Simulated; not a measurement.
# Sr2F12Pb2, PBE: a self-consistent calculation at fixed positions

Program: an electronic-structure code (development build), plane waves with its own PAW datasets. The cell is disordered. It was generated, and needn't be a real material.

## Input

Lengths are in Å, energies in eV and positions fractional. Keys for the starting density, mixing and convergence are left out.

```yaml
crystal:
  lattice:
    - [6.490621, -0.095345, 1.28603]
    - [0.095997, 6.392696, -0.882191]
    - [0.312655, 0.735622, 6.196781]
  atoms:
    - { symbol: Sr, position: [0.190872, 0.035906, 0.945025] }
    - { symbol: Sr, position: [0.902179, 0.519248, 0.001498] }
    - { symbol: F, position: [0.545047, 0.257021, 0.191261] }
    - { symbol: F, position: [0.425611, 0.968273, 0.494451] }
    - { symbol: F, position: [0.673676, 0.559947, 0.447866] }
    - { symbol: F, position: [0.073475, 0.768978, 0.61079] }
    - { symbol: F, position: [0.794248, 0.881336, 0.29192] }
    - { symbol: F, position: [0.211922, 0.767626, 0.305697] }
    - { symbol: F, position: [0.525827, 0.34528, 0.901794] }
    - { symbol: F, position: [0.50451, 0.962155, 0.182533] }
    - { symbol: F, position: [0.762375, 0.222855, 0.688379] }
    - { symbol: F, position: [0.165285, 0.046837, 0.417422] }
    - { symbol: F, position: [0.891883, 0.369992, 0.435897] }
    - { symbol: F, position: [0.51679, 0.681268, 0.259204] }
    - { symbol: Pb, position: [0.259503, 0.42503, 0.486933] }
    - { symbol: Pb, position: [0.673856, 0.84679, 0.716733] }
kpoints:
  mp_grid: { grid: [3, 3, 3], shift: [0.5, 0.0, 0.0] }
magnetization:
  spin_polarized: false
scf:
  occupations: { method: fermi_dirac }
  lower_state_search: "off"
hamiltonian:
  pseudopotentials: { kind: paw }
  xc: pbe
basis:
  ecutwfc: 420
```

## Result

- Free energy: -40586.6851 eV per cell, -2536.6678 eV per atom (its zero depends on the PAW datasets)
- Energy extrapolated to zero smearing: -40586.4794 eV per cell
- Valence electrons: 132
- k-points at the start of the run: 14
- Spin: not polarised

Electrons near each atom are the smooth valence density's integral over a sphere (radii in Å: Sr 1.40, F 0.96, Pb 1.40). The spheres may overlap, only waves up to 11 Å⁻¹ are summed, and the values aren't ionic charges.

| Atom | Electrons |
|---|---|
| Sr 1 | 7.87 |
| Sr 2 | 7.87 |
| F 3 | 6.54 |
| F 4 | 6.57 |
| F 5 | 6.56 |
| F 6 | 6.62 |
| F 7 | 6.59 |
| F 8 | 6.57 |
| F 9 | 6.57 |
| F 10 | 6.49 |
| F 11 | 6.56 |
| F 12 | 6.56 |
| F 13 | 6.56 |
| F 14 | 6.51 |
| Pb 15 | 11.71 |
| Pb 16 | 11.73 |

Long-wave Fourier components of the smooth valence density, as its integral over the cell times exp(-iG·r), in electrons:

| h k l | d, Å | Re | Im |
|---|---|---|---|
| 0 1 0 | 6.451 | 5.64 | 7.14 |
| 1 0 0 | 6.422 | -13.8 | 4.94 |
| 0 0 1 | 6.065 | -25.5 | -12.8 |
| 1 0 1 | 5.056 | -14.0 | 15.9 |
| 1 -1 0 | 4.604 | -4.65 | -9.74 |
| 1 1 0 | 4.501 | -6.58 | -5.79 |
| 0 1 -1 | 4.446 | -3.66 | -7.61 |
| 0 1 1 | 4.392 | 8.60 | -6.84 |
| 1 -1 1 | 4.035 | -1.33 | -10.5 |
| 1 0 -1 | 3.961 | 2.80 | -2.22 |
| 1 1 1 | 3.926 | -7.74 | 2.70 |
| 1 -1 -1 | 3.384 | 0.89 | -12.9 |
| 1 1 -1 | 3.367 | 7.37 | 3.55 |
| 0 2 0 | 3.226 | 2.72 | 21.6 |

This state isn't known to be the ground state.
